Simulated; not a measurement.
# Sm2Cs2Se6Zn2, a composed functional: a self-consistent calculation at fixed positions

Program: an electronic-structure code (development build), plane waves with its own PAW datasets. The cell is strained, with displaced atoms. It was generated, and needn't be a real material.

## Input

Lengths are in Å, energies in eV and positions fractional. Keys for the starting density, mixing and convergence are left out.

```yaml
crystal:
  lattice:
    - [4.097996, 0.147366, 0.08382]
    - [1.772207, -7.423906, 0.283478]
    - [-0.221909, 0.340493, -11.200392]
  atoms:
    - { symbol: Sm, position: [0.01615, 0.007489, 0.991834] }
    - { symbol: Sm, position: [0.994392, 0.004182, 0.499579] }
    - { symbol: Cs, position: [0.748207, 0.524301, 0.75415] }
    - { symbol: Cs, position: [0.254865, 0.482045, 0.254455] }
    - { symbol: Se, position: [0.379706, 0.246112, 0.938849] }
    - { symbol: Se, position: [0.616915, 0.758874, 0.433695] }
    - { symbol: Se, position: [0.622738, 0.758928, 0.058295] }
    - { symbol: Se, position: [0.378857, 0.241893, 0.564041] }
    - { symbol: Se, position: [0.042515, 0.889034, 0.743423] }
    - { symbol: Se, position: [0.934567, 0.102841, 0.249936] }
    - { symbol: Zn, position: [0.450403, 0.076764, 0.753137] }
    - { symbol: Zn, position: [0.529354, 0.925978, 0.250408] }
kpoints:
  mp_grid: { grid: [5, 3, 2], shift: [0.0, 0.5, 0.0] }
magnetization:
  spin_polarized: false
scf:
  occupations: { method: fermi_dirac }
  lower_state_search: "off"
hamiltonian:
  pseudopotentials: { kind: paw }
  xc: { exchange: rpw86, correlation: vwn5 }
basis:
  ecutwfc: 420
```

## Result

- Free energy: -68354.4648 eV per cell, -5696.2054 eV per atom (its zero depends on the PAW datasets)
- Energy extrapolated to zero smearing: -68354.1838 eV per cell
- Valence electrons: 170
- k-points at the start of the run: 16
- Spin: not polarised

Electrons near each atom are the smooth valence density's integral over a sphere (radii in Å: Sm 1.40, Cs 1.40, Se 1.40, Zn 1.40). The spheres may overlap, only waves up to 11 Å⁻¹ are summed, and the values aren't ionic charges.

| Atom | Electrons |
|---|---|
| Sm 1 | 13.73 |
| Sm 2 | 13.77 |
| Cs 3 | 6.72 |
| Cs 4 | 6.72 |
| Se 5 | 15.22 |
| Se 6 | 15.19 |
| Se 7 | 15.16 |
| Se 8 | 15.19 |
| Se 9 | 15.25 |
| Se 10 | 15.25 |
| Zn 11 | 11.44 |
| Zn 12 | 11.47 |

Long-wave Fourier components of the smooth valence density, as the integral over the cell of the density times exp(-iG·r), in electrons:

| h k l | d, Å | Re | Im |
|---|---|---|---|
| 0 0 1 | 11.176 | -0.06 | 0.76 |
| 0 1 0 | 7.471 | 59.6 | -0.31 |
| 0 1 -1 | 6.406 | -13.0 | -0.47 |
| 0 1 1 | 6.033 | 11.6 | -0.61 |
| 0 0 2 | 5.588 | 4.05 | 2.00 |
| 0 1 -2 | 4.621 | -2.54 | -1.39 |
| 0 1 2 | 4.342 | -3.87 | -1.29 |
| 1 0 0 | 4.019 | -10.3 | -0.27 |
| 1 1 0 | 3.869 | -10.8 | 0.06 |
| 1 0 -1 | 3.813 | -18.1 | -2.15 |
| 1 0 1 | 3.752 | 16.6 | 0.81 |
| 0 2 0 | 3.736 | -3.95 | -0.86 |
| 0 0 3 | 3.725 | 3.31 | 1.76 |
| 1 1 -1 | 3.724 | 15.8 | -0.84 |

This state isn't known to be the ground state. Spin polarisation was switched off, and a magnetic state may lie much lower.
